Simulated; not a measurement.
# Mn2Cl4, a composed functional: a self-consistent calculation at fixed positions

Program: an electronic-structure code (development build), plane waves with its own PAW datasets. The cell is a known structure type with other elements put in, at an estimated volume. It was generated, and needn't be a real material.

## Input

Lengths are in Å, energies in eV and positions fractional. Keys for the starting density, mixing and convergence are left out.

```yaml
crystal:
  lattice:
    - [3.841719, 0.0, 0.0]
    - [0.0, 3.367806, 0.0]
    - [0.0, 0.0, 11.091576]
  atoms:
    - { symbol: Mn, position: [0.0, 0.5, 0.0], spin: 4.5 }
    - { symbol: Mn, position: [0.5, 0.0, 0.5], spin: -4.5 }
    - { symbol: Cl, position: [0.173, 0.0, 0.132] }
    - { symbol: Cl, position: [0.327, 0.5, 0.632] }
    - { symbol: Cl, position: [0.673, 0.5, 0.368] }
    - { symbol: Cl, position: [0.827, 0.0, 0.868] }
kpoints:
  mp_grid: { grid: [3, 3, 1], shift: [0, 0, 0] }
magnetization:
  spin_polarized: true
scf:
  occupations: { method: gaussian, width: 0.0134 }
hamiltonian:
  pseudopotentials: { kind: paw }
  xc:
    exchange: pbe
    correlation: pbe
    exx: { coeff: 0.259, omega: 0.261 }
basis:
  ecutwfc: 420
```

## Result

The hybrid ran on the mesh above. Its free energy and density were then corrected to a 5×5×2 mesh, by adding the change that a PBE run showed between the two meshes.

- Free energy: -12124.4686 eV per cell, -2020.7448 eV per atom (its zero depends on the PAW datasets)
- Valence electrons: 58
- k-points at the start of the run: 4
- Spin: collinear
- Total spin moment of the cell: about 0.0 μB

Electrons near each atom are the smooth valence density's integral over a sphere (radii in Å: Mn 1.40, Cl 1.28). The spheres may overlap, only waves up to 11 Å⁻¹ are summed, and the values aren't ionic charges. The spin moments are the program's own, from other spheres that don't overlap.

| Atom | Electrons | Spin moment, μB |
|---|---|---|
| Mn 1 | 14.15 | 4.31 |
| Mn 2 | 14.15 | -4.31 |
| Cl 3 | 6.33 | 0.08 |
| Cl 4 | 6.33 | -0.08 |
| Cl 5 | 6.33 | -0.08 |
| Cl 6 | 6.33 | 0.08 |

Long-wave Fourier components of the smooth valence density, as its integral over the cell times exp(-iG·r), in electrons:

| h k l | d, Å | Re | Im |
|---|---|---|---|
| 0 0 2 | 5.546 | 23.9 | 0.00 |
| 1 0 1 | 3.630 | 28.4 | 0.00 |
| 1 0 -1 | 3.630 | 28.4 | 0.00 |
| 0 1 1 | 3.223 | -10.6 | 0.00 |
| 0 1 -1 | 3.223 | -10.6 | 0.00 |
| 1 0 2 | 3.158 | -13.5 | 0.00 |
| 1 0 -2 | 3.158 | 13.5 | 0.00 |
| 0 0 4 | 2.773 | 7.32 | 0.00 |
| 1 0 3 | 2.664 | 15.0 | 0.00 |
| 1 0 -3 | 2.664 | 15.0 | 0.00 |
| 1 1 0 | 2.533 | -13.7 | 0.00 |
| 1 -1 0 | 2.533 | -13.7 | 0.00 |
| 0 1 3 | 2.490 | -26.2 | 0.00 |
| 0 1 -3 | 2.490 | -26.2 | 0.00 |

This state isn't known to be the ground state.
